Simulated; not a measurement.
# Te4Au2I, r2SCAN: a self-consistent calculation at fixed positions

Program: an electronic-structure code (development build), plane waves with its own PAW datasets. The cell is a crystal's, with a point defect. It was generated, and needn't be a real material.

## Input

Lengths are in Å, energies in eV and positions fractional. Keys for the starting density, mixing and convergence are left out.

```yaml
crystal:
  lattice:
    - [3.956027, -0.030399, -0.005795]
    - [-0.094276, 12.282246, 0.07759]
    - [-0.006774, 0.029244, 4.629351]
  atoms:
    - { symbol: Te, position: [0.486032, 0.097964, 0.187646] }
    - { symbol: Te, position: [0.524583, 0.426376, 0.154801] }
    - { symbol: Te, position: [0.518383, 0.913246, 0.810581] }
    - { symbol: Te, position: [0.545002, 0.589786, 0.790914] }
    - { symbol: Au, position: [0.066543, 0.999507, 0.486595] }
    - { symbol: Au, position: [0.029409, 0.483867, 0.472208] }
    - { symbol: I, position: [0.993153, 0.237371, 0.658508] }
kpoints:
  mp_grid: { grid: [5, 2, 4], shift: [0.0, 0.0, 0.5] }
magnetization:
  spin_polarized: false
scf:
  occupations: { method: fermi_dirac, width: 0.0818 }
  lower_state_search: "off"
hamiltonian:
  pseudopotentials: { kind: paw }
  xc: r2scan
total_charge: 1
basis:
  ecutwfc: 500
```

## Result

- Free energy: -61842.8121 eV per cell, -8834.6874 eV per atom (its zero depends on the PAW datasets)
- Energy extrapolated to zero smearing: -61842.7949 eV per cell
- Valence electrons: 118
- k-points at the start of the run: 20
- Spin: not polarised

Electrons near each atom are the smooth valence density's integral over a sphere (radii in Å: Te 1.40, Au 1.40, I 1.40). The spheres may overlap, only waves up to 11 Å⁻¹ are summed, and the values aren't ionic charges.

| Atom | Electrons |
|---|---|
| Te 1 | 14.00 |
| Te 2 | 14.13 |
| Te 3 | 14.01 |
| Te 4 | 14.04 |
| Au 5 | 17.97 |
| Au 6 | 17.94 |
| I 7 | 15.03 |

Long-wave Fourier components of the smooth valence density, as its integral over the cell times exp(-iG·r), in electrons:

| h k l | d, Å | Re | Im |
|---|---|---|---|
| 0 1 0 | 12.280 | 0.37 | -17.7 |
| 0 2 0 | 6.140 | 43.5 | -1.04 |
| 0 0 1 | 4.629 | -18.1 | 9.09 |
| 0 1 1 | 4.350 | -14.0 | 8.49 |
| 0 1 -1 | 4.314 | 10.2 | 5.00 |
| 0 3 0 | 4.093 | -6.89 | 8.69 |
| 1 0 0 | 3.956 | -5.46 | -2.64 |
| 1 -1 0 | 3.782 | 2.22 | 6.53 |
| 1 1 0 | 3.748 | -1.38 | -20.2 |
| 0 2 1 | 3.719 | -12.0 | -12.6 |
| 0 2 -1 | 3.674 | -12.6 | 13.1 |
| 1 -2 0 | 3.349 | -5.29 | -7.75 |
| 1 2 0 | 3.302 | -5.16 | -3.30 |
| 0 3 1 | 3.086 | -44.6 | -1.59 |

This state isn't known to be the ground state.
